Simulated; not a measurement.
# F6I2Sn4, PBE with spin-orbit coupling: a self-consistent calculation at fixed positions

Program: an electronic-structure code (development build), plane waves with its own PAW datasets. The cell matches entry 2106885 of the Crystallography Open Database, at 0.996 times its volume per atom.

## Input

Lengths are in Å, energies in eV and positions fractional. Keys for the starting density, mixing and convergence are left out.

```yaml
crystal:
  lattice:
    - [0.0, 4.365262, 0.0]
    - [6.742138, -2.182631, 0.0]
    - [0.0, 0.0, -9.327739]
  atoms:
    - { symbol: F, position: [0.2085, 0.417, 0.462] }
    - { symbol: F, position: [0.7915, 0.583, 0.962] }
    - { symbol: F, position: [0.2085, 0.417, 0.038] }
    - { symbol: F, position: [0.7915, 0.583, 0.538] }
    - { symbol: I, position: [0.0167, 0.0334, 0.75] }
    - { symbol: I, position: [0.9833, 0.9666, 0.25] }
    - { symbol: F, position: [0.2887, 0.5774, 0.75] }
    - { symbol: F, position: [0.7113, 0.4226, 0.25] }
    - { symbol: Sn, position: [0.362, 0.724, 0.5641] }
    - { symbol: Sn, position: [0.638, 0.276, 0.0641] }
    - { symbol: Sn, position: [0.362, 0.724, 0.9359] }
    - { symbol: Sn, position: [0.638, 0.276, 0.4359] }
kpoints:
  mp_grid: { grid: [4, 3, 2], shift: [0.0, 0.0, 0.5] }
magnetization:
  noncollinear: true
  spin_orbit: true
scf:
  occupations: { method: gaussian, width: 0.0166 }
hamiltonian:
  pseudopotentials: { kind: paw_fr }
  xc: pbe
basis:
  ecutwfc: 420
```

## Result

- Free energy: -43991.7991 eV per cell, -3665.9833 eV per atom (its zero depends on the PAW datasets)
- Energy extrapolated to zero smearing: -43991.7991 eV per cell
- Valence electrons: 132
- k-points at the start of the run: 7
- Spin: spinor wavefunctions, with every site's spin moment under 0.01 μB

Electrons near each atom are the smooth valence density's integral over a sphere (radii in Å: F 0.96, I 1.40, Sn 1.40). The spheres may overlap, only waves up to 11 Å⁻¹ are summed, and the values aren't ionic charges.

| Atom | Electrons |
|---|---|
| F 1 | 6.69 |
| F 2 | 6.69 |
| F 3 | 6.69 |
| F 4 | 6.69 |
| I 5 | 15.09 |
| I 6 | 15.09 |
| F 7 | 6.78 |
| F 8 | 6.78 |
| Sn 9 | 12.12 |
| Sn 10 | 12.12 |
| Sn 11 | 12.12 |
| Sn 12 | 12.12 |

Long-wave Fourier components of the smooth valence density, as the integral over the cell of the density times exp(-iG·r), in electrons:

| h k l | d, Å | Re | Im |
|---|---|---|---|
| 0 1 0 | 6.742 | -13.1 | 0.00 |
| 0 1 1 | 5.464 | -20.7 | 0.00 |
| 0 1 -1 | 5.464 | 20.7 | 0.00 |
| 0 0 2 | 4.664 | 12.6 | 0.00 |
| 1 0 0 | 4.153 | 2.64 | 0.00 |
| 1 -1 0 | 4.153 | 2.64 | 0.00 |
| 0 1 2 | 3.836 | -35.9 | 0.00 |
| 0 1 -2 | 3.836 | -35.9 | 0.00 |
| 1 0 1 | 3.794 | 19.9 | 0.00 |
| 1 0 -1 | 3.794 | -19.9 | 0.00 |
| 1 -1 1 | 3.794 | -19.9 | 0.00 |
| 1 -1 -1 | 3.794 | 19.9 | 0.00 |
| 0 2 0 | 3.371 | 4.99 | 0.00 |
| 0 2 1 | 3.170 | 26.5 | 0.00 |

This state isn't known to be the ground state.
